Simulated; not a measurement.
# Ir4Os4, PBE with spin-orbit coupling: a self-consistent calculation at fixed positions

Program: an electronic-structure code (development build), plane waves with its own PAW datasets. The cell is a known structure type with other elements put in, at an estimated volume. It was generated, and needn't be a real material.

## Input

Lengths are in Å, energies in eV and positions fractional. Keys for the starting density, mixing and convergence are left out.

```yaml
crystal:
  lattice:
    - [1.86726717, 3.23419806, 0.0]
    - [-1.86726717, 3.23419806, 0.0]
    - [0.0, 0.0, 12.40530555]
  atoms:
    - { symbol: Ir, position: [0.3333, 0.3334, 0.125], spin: 1, spin_axis: [0.0, 0.0, 1.0] }
    - { symbol: Ir, position: [0.3333, 0.3334, 0.625], spin: 1, spin_axis: [0.0, 0.0, 1.0] }
    - { symbol: Ir, position: [0.6666, 0.6667, 0.375], spin: 1, spin_axis: [0.0, 0.0, 1.0] }
    - { symbol: Ir, position: [0.6666, 0.6667, 0.875], spin: 1, spin_axis: [0.0, 0.0, 1.0] }
    - { symbol: Os, position: [0.0, 0.0, 0.0], spin: 2, spin_axis: [0.0, 0.0, 1.0] }
    - { symbol: Os, position: [0.0, 0.0, 0.5], spin: 2, spin_axis: [0.0, 0.0, 1.0] }
    - { symbol: Os, position: [0.0, 0.0, 0.25], spin: 2, spin_axis: [0.0, 0.0, 1.0] }
    - { symbol: Os, position: [0.0, 0.0, 0.75], spin: 2, spin_axis: [0.0, 0.0, 1.0] }
kpoints:
  mp_grid: { grid: [6, 6, 2], shift: [0.0, 0.0, 0.5] }
magnetization:
  noncollinear: true
  spin_orbit: true
scf:
  occupations: { method: fermi_dirac }
hamiltonian:
  pseudopotentials: { kind: paw_fr }
  xc: pbe
basis:
  ecutwfc: 420
```

## Result

- Free energy: -93515.2123 eV per cell, -11689.4015 eV per atom (its zero depends on the PAW datasets)
- Energy extrapolated to zero smearing: -93515.0144 eV per cell
- Valence electrons: 132
- k-points at the start of the run: 21
- Spin: spinor wavefunctions, with every site's spin moment under 0.01 μB

Electrons near each atom are the smooth valence density's integral over a sphere (radii in Å: Ir 1.40, Os 1.40). The spheres may overlap, only waves up to 11 Å⁻¹ are summed, and the values aren't ionic charges.

| Atom | Electrons |
|---|---|
| Ir 1 | 15.91 |
| Ir 2 | 15.91 |
| Ir 3 | 15.91 |
| Ir 4 | 15.91 |
| Os 5 | 14.70 |
| Os 6 | 14.70 |
| Os 7 | 14.70 |
| Os 8 | 14.70 |

Long-wave Fourier components of the smooth valence density, as its integral over the cell times exp(-iG·r), in electrons:

| h k l | d, Å | Re | Im |
|---|---|---|---|
| 0 1 0 | 3.234 | 17.4 | 0.01 |
| 1 0 0 | 3.234 | 17.4 | -0.01 |
| 1 1 0 | 3.234 | 17.4 | 0.00 |
| 0 0 4 | 3.101 | -3.30 | 0.00 |
| 0 1 2 | 2.868 | -32.6 | 0.01 |
| 0 1 -2 | 2.868 | 32.6 | -0.01 |
| 1 0 2 | 2.868 | -32.6 | -0.01 |
| 1 0 -2 | 2.868 | 32.6 | 0.01 |
| 1 1 2 | 2.868 | 32.6 | 0.00 |
| 1 1 -2 | 2.868 | -32.6 | 0.00 |
| 1 0 4 | 2.239 | 38.3 | 0.00 |
| 1 0 -4 | 2.239 | 38.3 | 0.00 |
| 0 1 4 | 2.239 | 38.3 | 0.00 |
| 0 1 -4 | 2.239 | 38.3 | 0.00 |

This state isn't known to be the ground state.
